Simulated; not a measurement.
# Cl, r2SCAN: a self-consistent calculation at fixed positions

Program: an electronic-structure code (development build), plane waves with its own PAW datasets. The system is an isolated atom, molecule or cluster in a periodic box.

## Input

Lengths are in Å, energies in eV and positions fractional. Keys for the starting density, mixing and convergence are left out.

```yaml
crystal:
  lattice:
    - [8.777796, 0.0, 0.0]
    - [0.0, 8.43518, 0.0]
    - [0.0, 0.0, 8.363502]
  atoms:
    - { symbol: Cl, position: [0.416767, 0.285673, 0.299319] }
kpoints:
  mp_grid: { grid: [1, 1, 1], shift: [0.0, 0.0, 0.0] }
magnetization:
  spin_polarized: false
scf:
  occupations: { method: fermi_dirac }
  lower_state_search: "off"
hamiltonian:
  pseudopotentials: { kind: paw }
  xc: r2scan
basis:
  ecutwfc: 500
```

## Result

- Free energy: -1081.8338 eV per cell, -1081.8338 eV per atom (its zero depends on the PAW datasets)
- Energy extrapolated to zero smearing: -1081.6986 eV per cell
- Valence electrons: 7
- k-points at the start of the run: 1
- Spin: not polarised

Electrons near each atom are the smooth valence density's integral over a sphere (radii in Å: Cl 1.28). The spheres may overlap, only waves up to 11 Å⁻¹ are summed, and the values aren't ionic charges.

| Atom | Electrons |
|---|---|
| Cl 1 | 5.83 |

Long-wave Fourier components of the smooth valence density, as its integral over the cell times exp(-iG·r), in electrons:

| h k l | d, Å | Re | Im |
|---|---|---|---|
| 1 0 0 | 8.778 | -5.55 | -3.20 |
| 0 1 0 | 8.435 | -1.42 | -6.20 |
| 0 0 1 | 8.364 | -1.94 | -6.05 |
| 1 1 0 | 6.082 | -1.72 | 5.58 |
| 1 -1 0 | 6.082 | 3.97 | -4.28 |
| 1 0 1 | 6.055 | -1.23 | 5.70 |
| 1 0 -1 | 6.055 | 4.31 | -3.92 |
| 0 1 1 | 5.939 | -4.98 | 2.95 |
| 0 1 -1 | 5.939 | 5.77 | 0.50 |
| 1 1 1 | 4.919 | 5.31 | -0.06 |
| 1 1 -1 | 4.919 | -4.36 | -3.04 |
| 1 -1 1 | 4.919 | -4.81 | -2.25 |
| 1 -1 -1 | 4.919 | 2.61 | 4.63 |
| 2 0 0 | 4.389 | 2.48 | 4.29 |

This state isn't known to be the ground state.
